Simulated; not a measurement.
# ReF6Rb2, r2SCAN: a self-consistent calculation at fixed positions

Program: an electronic-structure code (development build), plane waves with its own PAW datasets. The cell is strained, with displaced atoms. It was generated, and needn't be a real material.

## Input

Lengths are in Å, energies in eV and positions fractional. Keys for the starting density, mixing and convergence are left out.

```yaml
crystal:
  lattice:
    - [3.010903, 5.221613, 0.001524]
    - [-3.005066, 5.218243, -0.000371]
    - [0.001492, 0.000524, 4.743482]
  atoms:
    - { symbol: Re, position: [0.013878, 0.995352, 0.993421] }
    - { symbol: F, position: [0.3195, 0.824223, 0.181915] }
    - { symbol: F, position: [0.873964, 0.312953, 0.250555] }
    - { symbol: F, position: [0.850973, 0.809364, 0.196247] }
    - { symbol: F, position: [0.23242, 0.101561, 0.810986] }
    - { symbol: F, position: [0.166199, 0.698857, 0.770821] }
    - { symbol: F, position: [0.666314, 0.136845, 0.79098] }
    - { symbol: Rb, position: [0.326224, 0.329447, 0.338964] }
    - { symbol: Rb, position: [0.697339, 0.662499, 0.726679] }
kpoints:
  mp_grid: { grid: [4, 4, 4], shift: [0.5, 0.0, 0.5] }
magnetization:
  spin_polarized: false
scf:
  occupations: { method: fermi_dirac }
  lower_state_search: "off"
hamiltonian:
  pseudopotentials: { kind: paw }
  xc: r2scan
basis:
  ecutwfc: 500
```

## Result

- Free energy: -22300.4384 eV per cell, -2477.8265 eV per atom (its zero depends on the PAW datasets)
- Energy extrapolated to zero smearing: -22300.2493 eV per cell
- Valence electrons: 75
- k-points at the start of the run: 32
- Spin: not polarised

Electrons near each atom are the smooth valence density's integral over a sphere (radii in Å: Re 1.40, F 0.96, Rb 1.40). The spheres may overlap, only waves up to 11 Å⁻¹ are summed, and the values aren't ionic charges.

| Atom | Electrons |
|---|---|
| Re 1 | 14.21 |
| F 2 | 6.82 |
| F 3 | 6.72 |
| F 4 | 6.73 |
| F 5 | 6.77 |
| F 6 | 6.79 |
| F 7 | 6.72 |
| Rb 8 | 7.46 |
| Rb 9 | 7.47 |

Long-wave Fourier components of the smooth valence density, as the integral over the cell of the density times exp(-iG·r), in electrons:

| h k l | d, Å | Re | Im |
|---|---|---|---|
| 1 1 0 | 5.220 | 9.96 | -0.47 |
| 1 0 0 | 5.215 | 12.9 | -3.03 |
| 0 1 0 | 5.210 | 15.3 | 3.38 |
| 0 0 1 | 4.744 | 16.5 | 1.55 |
| 1 1 1 | 3.511 | 8.82 | -2.33 |
| 1 0 1 | 3.510 | 11.6 | -5.18 |
| 1 1 -1 | 3.510 | 14.0 | -2.31 |
| 0 1 -1 | 3.508 | 16.4 | 0.30 |
| 1 0 -1 | 3.508 | 9.57 | 2.47 |
| 0 1 1 | 3.507 | 13.9 | 8.25 |
| 2 1 0 | 3.014 | 5.39 | -5.02 |
| 1 2 0 | 3.011 | 5.86 | 1.63 |
| 1 -1 0 | 3.008 | 4.02 | -5.45 |
| 2 2 0 | 2.610 | -9.02 | -1.17 |

This state isn't known to be the ground state.
